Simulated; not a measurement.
# P8Cd4, a composed functional: a self-consistent calculation at fixed positions

Program: an electronic-structure code (development build), plane waves with its own PAW datasets. The cell is disordered. It was generated, and needn't be a real material.

## Input

Lengths are in Å, energies in eV and positions fractional. Keys for the starting density, mixing and convergence are left out.

```yaml
crystal:
  lattice:
    - [7.08906, -0.781918, 0.30161]
    - [1.471535, 6.284422, 0.981147]
    - [0.739372, -0.897061, 6.276472]
  atoms:
    - { symbol: P, position: [0.777384, 0.289115, 0.864971] }
    - { symbol: P, position: [0.79618, 0.732116, 0.602136] }
    - { symbol: P, position: [0.414966, 0.676504, 0.664831] }
    - { symbol: P, position: [0.909671, 0.629534, 0.982832] }
    - { symbol: P, position: [0.298395, 0.359067, 0.962148] }
    - { symbol: P, position: [0.115043, 0.933054, 0.547225] }
    - { symbol: P, position: [0.522094, 0.05867, 0.714054] }
    - { symbol: P, position: [0.690019, 0.377258, 0.480121] }
    - { symbol: Cd, position: [0.168594, 0.947539, 0.000998] }
    - { symbol: Cd, position: [0.128017, 0.393221, 0.566105] }
    - { symbol: Cd, position: [0.489124, 0.63321, 0.18187] }
    - { symbol: Cd, position: [0.72589, 0.003352, 0.231732] }
kpoints:
  mp_grid: { grid: [3, 3, 3], shift: [0.5, 0.0, 0.5] }
magnetization:
  spin_polarized: false
scf:
  occupations: { method: fermi_dirac }
  lower_state_search: "off"
hamiltonian:
  pseudopotentials: { kind: paw }
  xc: { exchange: pbe, correlation: none }
basis:
  ecutwfc: 420
```

## Result

- Free energy: -38648.8132 eV per cell, -3220.7344 eV per atom (its zero depends on the PAW datasets)
- Energy extrapolated to zero smearing: -38648.6839 eV per cell
- Valence electrons: 120
- k-points at the start of the run: 14
- Spin: not polarised

Electrons near each atom are the smooth valence density's integral over a sphere (radii in Å: P 1.39, Cd 1.40). The spheres may overlap, only waves up to 11 Å⁻¹ are summed, and the values aren't ionic charges.

| Atom | Electrons |
|---|---|
| P 1 | 4.06 |
| P 2 | 4.13 |
| P 3 | 4.11 |
| P 4 | 4.05 |
| P 5 | 4.05 |
| P 6 | 4.01 |
| P 7 | 4.09 |
| P 8 | 4.11 |
| Cd 9 | 18.59 |
| Cd 10 | 18.55 |
| Cd 11 | 18.58 |
| Cd 12 | 18.59 |

Long-wave Fourier components of the smooth valence density, as its integral over the cell times exp(-iG·r), in electrons:

| h k l | d, Å | Re | Im |
|---|---|---|---|
| 1 0 0 | 6.981 | -1.24 | -6.49 |
| 0 1 0 | 6.477 | 5.00 | 8.49 |
| 0 0 1 | 6.287 | 7.73 | -12.6 |
| 1 0 1 | 5.121 | 11.5 | 14.8 |
| 1 1 0 | 5.060 | 6.68 | -3.74 |
| 0 1 1 | 4.551 | 33.6 | 4.57 |
| 1 -1 0 | 4.487 | 7.65 | 22.6 |
| 0 1 -1 | 4.472 | 6.12 | 25.1 |
| 1 0 -1 | 4.323 | -25.0 | -22.0 |
| 1 1 1 | 4.233 | 29.4 | -26.2 |
| 1 -1 1 | 3.831 | 25.9 | -28.5 |
| 1 1 -1 | 3.704 | 19.5 | 3.53 |
| 1 -1 -1 | 3.497 | -12.0 | -10.8 |
| 2 0 0 | 3.491 | -10.8 | -26.7 |

This state isn't known to be the ground state.
